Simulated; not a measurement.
# Tm2Ir4, PBE +U: a self-consistent calculation at fixed positions

Program: an electronic-structure code (development build), plane waves with its own PAW datasets. The cell matches entry 1523513 of the Crystallography Open Database, at 0.973 times its volume per atom.

## Input

Lengths are in Å, energies in eV and positions fractional. Keys for the starting density, mixing and convergence are left out.

```yaml
crystal:
  lattice:
    - [0.0, 3.7046066, 3.7046066]
    - [3.7046066, 0.0, 3.7046066]
    - [3.7046066, 3.7046066, 0.0]
  atoms:
    - { symbol: Tm, position: [0.0, 0.0, 0.0], spin: 2.0 }
    - { symbol: Tm, position: [0.25, 0.25, 0.25], spin: -2.0 }
    - { symbol: Ir, position: [0.625, 0.625, 0.625], spin: 1.0 }
    - { symbol: Ir, position: [0.125, 0.625, 0.625], spin: -1.0 }
    - { symbol: Ir, position: [0.625, 0.625, 0.125], spin: 1.0 }
    - { symbol: Ir, position: [0.625, 0.125, 0.625], spin: -1.0 }
kpoints:
  mp_grid: { grid: [4, 4, 4], shift: [0.0, 0.0, 0.0] }
magnetization:
  spin_polarized: true
scf:
  occupations: { method: fermi_dirac, width: 0.081 }
hamiltonian:
  pseudopotentials: { kind: paw }
  xc: pbe
  hubbard:
    projectors: all-electron-ortho-atomic
    sites:
      - { species: Ir, l: d, u_eff: 3.72 }
      - { species: Tm, l: f, u_eff: 4.3 }
basis:
  ecutwfc: 420
```

## Result

- Free energy: -73555.0130 eV per cell, -12259.1688 eV per atom (its zero depends on the PAW datasets)
- Energy extrapolated to zero smearing: -73554.9275 eV per cell
- Valence electrons: 114
- k-points at the start of the run: 36 (the crystal's symmetry wasn't imposed)
- Spin: collinear
- Total spin moment of the cell: about 0.0 μB

Electrons near each atom are the smooth valence density's integral over a sphere (radii in Å: Tm 1.40, Ir 1.40). The spheres may overlap, only waves up to 11 Å⁻¹ are summed, and the values aren't ionic charges. The spin moments are the program's own, from other spheres that don't overlap.

| Atom | Electrons | Spin moment, μB |
|---|---|---|
| Tm 1 | 20.92 | 1.67 |
| Tm 2 | 20.92 | -1.67 |
| Ir 3 | 16.36 | 0.00 |
| Ir 4 | 16.36 | 0.00 |
| Ir 5 | 16.36 | 0.00 |
| Ir 6 | 16.36 | 0.00 |

Long-wave Fourier components of the smooth valence density, as its integral over the cell times exp(-iG·r), in electrons:

| h k l | d, Å | Re | Im |
|---|---|---|---|
| 0 1 0 | 4.278 | 0.18 | -0.18 |
| 1 0 0 | 4.278 | 0.18 | -0.18 |
| 1 1 1 | 4.278 | 0.18 | 0.18 |
| 0 0 1 | 4.278 | 0.18 | -0.18 |
| 1 -1 0 | 2.620 | 28.6 | 0.00 |
| 0 1 -1 | 2.620 | 28.6 | 0.00 |
| 1 0 -1 | 2.620 | 28.6 | 0.00 |
| 1 2 1 | 2.620 | 28.6 | 0.00 |
| 2 1 1 | 2.620 | 28.6 | 0.00 |
| 1 1 2 | 2.620 | 28.6 | 0.00 |
| 2 2 1 | 2.234 | 22.6 | -22.6 |
| 0 2 1 | 2.234 | 22.6 | 22.6 |
| 1 2 0 | 2.234 | 22.5 | 22.6 |
| 1 -1 1 | 2.234 | 22.6 | -22.6 |

This state isn't known to be the ground state. An open f shell has many self-consistent states, and a run often ends in a higher one.
